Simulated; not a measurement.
# Pd2CeB3, PBE: a self-consistent calculation at fixed positions

Program: an electronic-structure code (development build), plane waves with its own PAW datasets. The cell is a crystal's, with a point defect. It was generated, and needn't be a real material.

## Input

Lengths are in Å, energies in eV and positions fractional. Keys for the starting density, mixing and convergence are left out.

```yaml
crystal:
  lattice:
    - [2.543509, 4.325551, 0.000629]
    - [-2.478746, 4.288161, 0.036521]
    - [-0.027846, 0.016641, 3.914741]
  atoms:
    - { symbol: Pd, position: [0.33928, 0.333994, 0.01569] }
    - { symbol: Pd, position: [0.676148, 0.649512, 0.001524] }
    - { symbol: Ce, position: [0.987461, 0.987029, 0.994338] }
    - { symbol: B, position: [0.522984, 0.463916, 0.498822] }
    - { symbol: B, position: [0.480323, 0.007009, 0.498851] }
    - { symbol: B, position: [0.972045, 0.512682, 0.505989] }
kpoints:
  mp_grid: { grid: [4, 4, 5], shift: [0.5, 0.5, 0.0] }
magnetization:
  spin_polarized: false
scf:
  occupations: { method: fermi_dirac }
  lower_state_search: "off"
hamiltonian:
  pseudopotentials: { kind: paw }
  xc: pbe
basis:
  ecutwfc: 420
```

## Result

- Free energy: -20987.4794 eV per cell, -3497.9132 eV per atom (its zero depends on the PAW datasets)
- Energy extrapolated to zero smearing: -20987.3948 eV per cell
- Valence electrons: 57
- k-points at the start of the run: 40
- Spin: not polarised

Electrons near each atom are the smooth valence density's integral over a sphere (radii in Å: Pd 1.40, Ce 1.40, B 1.15). The spheres may overlap, only waves up to 11 Å⁻¹ are summed, and the values aren't ionic charges.

| Atom | Electrons |
|---|---|
| Pd 1 | 17.53 |
| Pd 2 | 17.55 |
| Ce 3 | 9.42 |
| B 4 | 2.41 |
| B 5 | 2.37 |
| B 6 | 2.40 |

Long-wave Fourier components of the smooth valence density, as its integral over the cell times exp(-iG·r), in electrons:

| h k l | d, Å | Re | Im |
|---|---|---|---|
| 1 0 0 | 4.367 | -8.84 | 1.69 |
| 0 1 0 | 4.310 | -10.4 | -0.61 |
| 1 1 0 | 4.306 | -8.08 | 0.95 |
| 0 0 1 | 3.914 | 28.6 | -1.21 |
| 1 0 -1 | 2.926 | -4.71 | -0.17 |
| 0 1 1 | 2.922 | -7.82 | 0.73 |
| 1 1 1 | 2.909 | -4.08 | 1.41 |
| 1 0 1 | 2.903 | -6.47 | 1.56 |
| 1 1 -1 | 2.884 | -5.85 | 0.05 |
| 0 1 -1 | 2.874 | -6.04 | -0.75 |
| 1 -1 0 | 2.511 | 21.6 | -2.72 |
| 2 1 0 | 2.509 | 21.7 | -0.17 |
| 1 2 0 | 2.476 | 21.3 | 1.45 |
| 2 0 0 | 2.183 | -4.96 | 1.39 |

This state isn't known to be the ground state.
